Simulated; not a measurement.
# Cu4Au2, a composed functional: a self-consistent calculation at fixed positions

Program: an electronic-structure code (development build), plane waves with its own PAW datasets. The cell is a known structure type with other elements put in, then strained and with its atoms displaced. It was generated, and needn't be a real material.

## Input

Lengths are in Å, energies in eV and positions fractional. Keys for the starting density, mixing and convergence are left out.

```yaml
crystal:
  lattice:
    - [3.805424, 0.033679, 0.007344]
    - [0.033679, 3.719862, -0.018837]
    - [0.011206, -0.028741, 5.701856]
  atoms:
    - { symbol: Cu, position: [0.022378, 0.036574, 0.010434] }
    - { symbol: Cu, position: [0.522165, 0.482004, 0.002044] }
    - { symbol: Cu, position: [0.085544, 0.521482, 0.257699] }
    - { symbol: Cu, position: [0.454345, 0.90915, 0.683105] }
    - { symbol: Au, position: [0.008791, 0.484924, 0.709223] }
    - { symbol: Au, position: [0.428531, 0.062294, 0.280744] }
kpoints:
  mp_grid: { grid: [5, 5, 3], shift: [0.5, 0.0, 0.5] }
magnetization:
  spin_polarized: false
scf:
  occupations: { method: fermi_dirac }
  lower_state_search: "off"
hamiltonian:
  pseudopotentials: { kind: paw }
  xc: { exchange: { pbe: 0.24, slater: 0.76 }, correlation: lda }
basis:
  ecutwfc: 420
```

## Result

- Free energy: -52227.4653 eV per cell, -8704.5775 eV per atom (its zero depends on the PAW datasets)
- Energy extrapolated to zero smearing: -52227.4433 eV per cell
- Valence electrons: 114
- k-points at the start of the run: 38
- Spin: not polarised

Electrons near each atom are the smooth valence density's integral over a sphere (radii in Å: Cu 1.40, Au 1.40). The spheres may overlap, only waves up to 11 Å⁻¹ are summed, and the values aren't ionic charges.

| Atom | Electrons |
|---|---|
| Cu 1 | 19.35 |
| Cu 2 | 19.28 |
| Cu 3 | 19.44 |
| Cu 4 | 18.90 |
| Au 5 | 18.09 |
| Au 6 | 18.49 |

Long-wave Fourier components of the smooth valence density, as its integral over the cell times exp(-iG·r), in electrons:

| h k l | d, Å | Re | Im |
|---|---|---|---|
| 0 0 1 | 5.702 | 19.6 | -3.09 |
| 1 0 0 | 3.805 | -0.23 | -19.5 |
| 0 1 0 | 3.719 | -3.67 | -1.25 |
| 1 0 1 | 3.171 | -4.27 | -0.72 |
| 1 0 -1 | 3.159 | 12.7 | 7.26 |
| 0 1 -1 | 3.130 | 5.22 | -9.92 |
| 0 1 1 | 3.101 | -12.8 | -4.51 |
| 0 0 2 | 2.851 | -15.4 | -12.8 |
| 1 1 0 | 2.684 | -14.1 | -8.23 |
| 1 -1 0 | 2.636 | -15.8 | 0.85 |
| 1 1 -1 | 2.433 | 16.6 | -2.77 |
| 1 1 1 | 2.424 | 49.7 | 0.33 |
| 1 -1 1 | 2.402 | 28.1 | -6.10 |
| 1 -1 -1 | 2.384 | 40.5 | 0.42 |

This state isn't known to be the ground state.
